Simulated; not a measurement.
# NiRh2SSe3, PBE: a self-consistent calculation at fixed positions

Program: an electronic-structure code (development build), plane waves with its own PAW datasets. The cell is a crystal's, with a point defect. It was generated, and needn't be a real material.

## Input

Lengths are in Å, energies in eV and positions fractional. Keys for the starting density, mixing and convergence are left out.

```yaml
crystal:
  lattice:
    - [-0.095681, 3.618255, 0.027413]
    - [6.199164, -0.164719, 0.048432]
    - [-2.980069, 1.84523, -5.326654]
  atoms:
    - { symbol: Ni, position: [0.988797, 0.983116, 0.995112] }
    - { symbol: Rh, position: [0.325601, 0.715411, 0.475681] }
    - { symbol: Rh, position: [0.763093, 0.297962, 0.528798] }
    - { symbol: S, position: [0.42593, 0.982654, 0.284166] }
    - { symbol: Se, position: [0.581078, 0.061704, 0.731916] }
    - { symbol: Se, position: [0.862425, 0.446416, 0.229056] }
    - { symbol: Se, position: [0.113196, 0.553399, 0.73943] }
kpoints:
  mp_grid: { grid: [5, 4, 4], shift: [0.0, 0.0, 0.0] }
magnetization:
  spin_polarized: true
  magnetic_field: 24.16
scf:
  occupations: { method: fermi_dirac }
hamiltonian:
  pseudopotentials: { kind: paw }
  xc: pbe
total_charge: 1
basis:
  ecutwfc: 420
```

## Result

- Free energy: -35969.0458 eV per cell, -5138.4351 eV per atom (its zero depends on the PAW datasets)
- Energy extrapolated to zero smearing: -35968.9684 eV per cell
- Valence electrons: 105
- k-points at the start of the run: 42
- Spin: collinear, with every site's spin moment under 0.01 μB

Electrons near each atom are the smooth valence density's integral over a sphere (radii in Å: Ni 1.38, Rh 1.40, S 1.32, Se 1.40). The spheres may overlap, only waves up to 11 Å⁻¹ are summed, and the values aren't ionic charges.

| Atom | Electrons |
|---|---|
| Ni 1 | 17.57 |
| Rh 2 | 16.60 |
| Rh 3 | 16.68 |
| S 4 | 5.27 |
| Se 5 | 15.12 |
| Se 6 | 15.16 |
| Se 7 | 15.49 |

Long-wave Fourier components of the smooth valence density, as its integral over the cell times exp(-iG·r), in electrons:

| h k l | d, Å | Re | Im |
|---|---|---|---|
| 0 1 0 | 5.405 | -0.08 | -2.70 |
| 0 0 1 | 5.317 | -13.9 | 10.3 |
| 0 1 -1 | 5.298 | 19.0 | -7.47 |
| 1 0 0 | 3.438 | 13.3 | 7.86 |
| 1 0 1 | 3.405 | 26.4 | -3.55 |
| 1 -1 1 | 3.195 | 23.9 | -15.7 |
| 0 1 1 | 3.107 | 17.6 | 8.51 |
| 0 2 -1 | 3.096 | 11.3 | -2.18 |
| 1 1 0 | 3.052 | 15.5 | 1.97 |
| 0 1 -2 | 3.046 | 24.7 | 1.39 |
| 1 -1 0 | 2.771 | -34.9 | 2.85 |
| 1 -1 2 | 2.708 | 23.3 | 11.2 |
| 0 2 0 | 2.702 | 20.7 | -2.46 |
| 0 0 2 | 2.658 | -0.17 | -5.08 |

This state isn't known to be the ground state.
